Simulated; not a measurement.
# Au5ZnSe, a composed functional: a self-consistent calculation at fixed positions

Program: an electronic-structure code (development build), plane waves with its own PAW datasets. The cell is a known structure type with other elements put in, at an estimated volume, with no exact symmetry. It was generated, and needn't be a real material.

## Input

Lengths are in Å, energies in eV and positions fractional. Keys for the starting density, mixing and convergence are left out.

```yaml
crystal:
  lattice:
    - [4.32011819, -0.01250862, 0.01289552]
    - [-0.01250862, 4.23475531, -0.07533811]
    - [0.02264916, -0.13231947, 7.41018305]
  atoms:
    - { symbol: Au, position: [0.513386, 0.01138, 0.73287] }
    - { symbol: Au, position: [0.013295, 0.493558, 0.672307] }
    - { symbol: Au, position: [0.480061, 0.993736, 0.309809] }
    - { symbol: Au, position: [0.996588, 0.485904, 0.244748] }
    - { symbol: Au, position: [0.009324, 0.040116, 0.978376] }
    - { symbol: Zn, position: [0.520245, 0.4653, 0.002776] }
    - { symbol: Se, position: [0.99596, 0.005467, 0.511933] }
kpoints:
  mp_grid: { grid: [4, 4, 3], shift: [0.0, 0.0, 0.0] }
magnetization:
  spin_polarized: false
scf:
  occupations: { method: fermi_dirac }
  lower_state_search: "off"
hamiltonian:
  pseudopotentials: { kind: paw }
  xc: { exchange: r2scan, correlation: pbesol }
basis:
  ecutwfc: 500
```

## Result

- Free energy: -74700.2448 eV per cell, -10671.4635 eV per atom (its zero depends on the PAW datasets)
- Energy extrapolated to zero smearing: -74700.2046 eV per cell
- Valence electrons: 123
- k-points at the start of the run: 26
- Spin: not polarised

Electrons near each atom are the smooth valence density's integral over a sphere (radii in Å: Au 1.40, Zn 1.40, Se 1.40). The spheres may overlap, only waves up to 11 Å⁻¹ are summed, and the values aren't ionic charges.

| Atom | Electrons |
|---|---|
| Au 1 | 17.86 |
| Au 2 | 17.96 |
| Au 3 | 17.81 |
| Au 4 | 17.80 |
| Au 5 | 17.80 |
| Zn 6 | 11.01 |
| Se 7 | 15.40 |

Long-wave Fourier components of the smooth valence density, as its integral over the cell times exp(-iG·r), in electrons:

| h k l | d, Å | Re | Im |
|---|---|---|---|
| 0 0 1 | 7.407 | -2.20 | 2.34 |
| 1 0 0 | 4.320 | 18.1 | -0.82 |
| 0 1 0 | 4.233 | 17.6 | -8.63 |
| 1 0 1 | 3.741 | -8.59 | 1.49 |
| 0 1 -1 | 3.733 | -9.79 | -10.2 |
| 1 0 -1 | 3.722 | -5.91 | 0.78 |
| 0 0 2 | 3.703 | -10.2 | -4.29 |
| 0 1 1 | 3.620 | -7.29 | 0.36 |
| 1 -1 0 | 3.032 | -16.8 | 1.46 |
| 1 1 0 | 3.015 | -16.3 | -3.85 |
| 0 1 -2 | 2.838 | 11.4 | -20.0 |
| 1 -1 1 | 2.836 | 16.2 | 1.18 |
| 1 0 2 | 2.820 | 15.2 | -12.4 |
| 1 1 -1 | 2.813 | 22.6 | -4.88 |

This state isn't known to be the ground state.
